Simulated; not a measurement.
# BeTl, r2SCAN: a self-consistent calculation at fixed positions

Program: an electronic-structure code (development build), plane waves with its own PAW datasets. The cell is a known structure type with other elements put in, then strained and with its atoms displaced. It was generated, and needn't be a real material.

## Input

Lengths are in Å, energies in eV and positions fractional. Keys for the starting density, mixing and convergence are left out.

```yaml
crystal:
  lattice:
    - [0.004438, 2.617202, 2.616403]
    - [2.619833, 0.006607, 2.614234]
    - [2.620826, 2.616025, 0.005614]
  atoms:
    - { symbol: Be, position: [0.018157, 0.997397, 0.001146] }
    - { symbol: Tl, position: [0.245444, 0.25486, 0.251424] }
kpoints:
  mp_grid: { grid: [6, 6, 6], shift: [0.5, 0.0, 0.5] }
magnetization:
  spin_polarized: false
scf:
  occupations: { method: fermi_dirac }
  lower_state_search: "off"
hamiltonian:
  pseudopotentials: { kind: paw }
  xc: r2scan
basis:
  ecutwfc: 500
```

## Result

- Free energy: -11549.3615 eV per cell, -5774.6807 eV per atom (its zero depends on the PAW datasets)
- Energy extrapolated to zero smearing: -11549.3429 eV per cell
- Valence electrons: 15
- k-points at the start of the run: 108
- Spin: not polarised

Electrons near each atom are the smooth valence density's integral over a sphere (radii in Å: Be 1.31, Tl 1.40). The spheres may overlap, only waves up to 11 Å⁻¹ are summed, and the values aren't ionic charges.

| Atom | Electrons |
|---|---|
| Be 1 | 2.33 |
| Tl 2 | 11.65 |

Long-wave Fourier components of the smooth valence density, as its integral over the cell times exp(-iG·r), in electrons:

| h k l | d, Å | Re | Im |
|---|---|---|---|
| 1 1 1 | 3.026 | 0.62 | 6.86 |
| 1 0 0 | 3.019 | 0.76 | -6.98 |
| 0 0 1 | 3.017 | 0.49 | -6.91 |
| 0 1 0 | 3.015 | 0.34 | -6.88 |
| 0 1 1 | 2.618 | -5.49 | 0.24 |
| 1 0 1 | 2.613 | -5.48 | -0.17 |
| 1 1 0 | 2.612 | -5.48 | -0.03 |
| 1 1 2 | 1.851 | 3.20 | -0.06 |
| 1 2 1 | 1.851 | 3.18 | -0.13 |
| 2 1 1 | 1.850 | 3.21 | 0.06 |
| 1 0 -1 | 1.848 | 3.20 | 0.12 |
| 1 -1 0 | 1.848 | 3.20 | 0.19 |
| 0 1 -1 | 1.845 | 3.18 | -0.07 |
| 1 2 2 | 1.580 | -0.21 | -2.17 |

This state isn't known to be the ground state.
